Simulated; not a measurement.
# CaCuO2, HSE06: a self-consistent calculation at fixed positions

Program: an electronic-structure code (development build), plane waves with its own PAW datasets. The cell is strained, with displaced atoms. It was generated, and needn't be a real material.

## Input

Lengths are in Å, energies in eV and positions fractional. Keys for the starting density, mixing and convergence are left out.

```yaml
crystal:
  lattice:
    - [3.930575, 0.135607, -0.011424]
    - [0.135607, 3.820813, 0.091118]
    - [-0.009413, 0.075078, 3.09766]
  atoms:
    - { symbol: Ca, position: [0.503759, 0.500017, 0.512299] }
    - { symbol: Cu, position: [0.007653, 0.974231, 0.032139], spin: 1.0 }
    - { symbol: O, position: [0.997534, 0.485399, 0.007454] }
    - { symbol: O, position: [0.503314, 0.995099, 0.998757] }
kpoints:
  mp_grid: { grid: [3, 3, 4], shift: [0, 0, 0] }
magnetization:
  spin_polarized: true
scf:
  occupations: { method: fermi_dirac }
hamiltonian:
  pseudopotentials: { kind: paw }
  xc: hse06
basis:
  ecutwfc: 420
```

## Result

The hybrid ran on the mesh above. Its free energy and density were then corrected to a 5×5×6 mesh, by adding the change that a PBE run showed between the two meshes.

- Free energy: -9577.9435 eV per cell, -2394.4859 eV per atom (its zero depends on the PAW datasets)
- Valence electrons: 41
- k-points at the start of the run: 19
- Spin: collinear
- Total spin moment of the cell: about 0.1 μB

Electrons near each atom are the smooth valence density's integral over a sphere (radii in Å: Ca 1.40, Cu 1.40, O 0.95). The spheres may overlap, only waves up to 11 Å⁻¹ are summed, and the values aren't ionic charges. The spin moments are the program's own, from other spheres that don't overlap.

| Atom | Electrons | Spin moment, μB |
|---|---|---|
| Ca 1 | 8.58 | 0.00 |
| Cu 2 | 19.21 | 0.10 |
| O 3 | 5.72 | 0.00 |
| O 4 | 5.70 | 0.00 |

Long-wave Fourier components of the smooth valence density, as its integral over the cell times exp(-iG·r), in electrons:

| h k l | d, Å | Re | Im |
|---|---|---|---|
| 1 0 0 | 3.923 | 9.09 | -0.42 |
| 0 1 0 | 3.811 | 8.90 | 2.24 |
| 0 0 1 | 3.095 | 17.9 | -2.68 |
| 1 1 0 | 2.835 | 10.6 | 0.96 |
| 1 -1 0 | 2.642 | 10.1 | -2.44 |
| 0 1 1 | 2.461 | 17.7 | -0.91 |
| 1 0 -1 | 2.440 | 17.5 | 2.60 |
| 1 0 1 | 2.420 | 17.1 | -3.75 |
| 0 1 -1 | 2.347 | 16.3 | 4.47 |
| 1 1 1 | 2.122 | 1.50 | -0.92 |
| 1 1 -1 | 2.060 | 1.16 | 2.95 |
| 1 -1 -1 | 2.050 | 1.70 | -0.02 |
| 1 -1 1 | 1.972 | 1.01 | -3.69 |
| 2 0 0 | 1.962 | 20.6 | -1.28 |

This state isn't known to be the ground state.
